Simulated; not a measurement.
# Pd2Si2La, revPBE with spin-orbit coupling: a self-consistent calculation at fixed positions

Program: an electronic-structure code (development build), plane waves with its own PAW datasets. The cell is strained, with displaced atoms. It was generated, and needn't be a real material.

## Input

Lengths are in Å, energies in eV and positions fractional. Keys for the starting density, mixing and convergence are left out.

```yaml
crystal:
  lattice:
    - [-0.025578, 4.126355, 0.027115]
    - [4.159918, -0.025578, -0.014661]
    - [2.08413, 2.019022, -4.868797]
  atoms:
    - { symbol: Pd, position: [0.765683, 0.24534, 0.502919] }
    - { symbol: Pd, position: [0.243317, 0.762331, 0.492966] }
    - { symbol: Si, position: [0.373672, 0.373266, 0.254491] }
    - { symbol: Si, position: [0.629421, 0.6132, 0.720667] }
    - { symbol: La, position: [0.983833, 0.032833, 0.01369] }
kpoints:
  mp_grid: { grid: [5, 5, 4], shift: [0.5, 0.0, 0.0] }
magnetization:
  noncollinear: true
  spin_orbit: true
scf:
  occupations: { method: fermi_dirac }
hamiltonian:
  pseudopotentials: { kind: paw_fr }
  xc: revpbe
basis:
  ecutwfc: 420
```

## Result

- Free energy: -21502.6013 eV per cell, -4300.5203 eV per atom (its zero depends on the PAW datasets)
- Energy extrapolated to zero smearing: -21502.5501 eV per cell
- Valence electrons: 55
- k-points at the start of the run: 51
- Spin: spinor wavefunctions, with every site's spin moment under 0.01 μB

Electrons near each atom are the smooth valence density's integral over a sphere (radii in Å: Pd 1.40, Si 1.40, La 1.40). The spheres may overlap, only waves up to 11 Å⁻¹ are summed, and the values aren't ionic charges.

| Atom | Electrons |
|---|---|
| Pd 1 | 17.80 |
| Pd 2 | 17.79 |
| Si 3 | 3.85 |
| Si 4 | 3.96 |
| La 5 | 8.32 |

Long-wave Fourier components of the smooth valence density, as the integral over the cell of the density times exp(-iG·r), in electrons:

| h k l | d, Å | Re | Im |
|---|---|---|---|
| 0 0 1 | 4.875 | -23.5 | -1.06 |
| 0 1 1 | 3.836 | 2.65 | -1.94 |
| 1 0 0 | 3.817 | 5.01 | 0.55 |
| 0 1 0 | 3.817 | 4.32 | -1.35 |
| 1 0 1 | 3.782 | 0.54 | -0.03 |
| 1 -1 0 | 2.947 | -17.1 | 1.14 |
| 1 1 1 | 2.912 | -17.1 | 0.44 |
| 0 1 2 | 2.570 | 3.57 | -0.86 |
| 1 0 -1 | 2.569 | 3.07 | 0.49 |
| 0 1 -1 | 2.552 | 2.08 | -0.32 |
| 1 -1 -1 | 2.538 | 22.3 | 0.76 |
| 1 0 2 | 2.537 | 6.43 | -0.06 |
| 1 -1 1 | 2.507 | 22.1 | 0.76 |
| 1 1 0 | 2.504 | 22.4 | -1.33 |

This state isn't known to be the ground state.
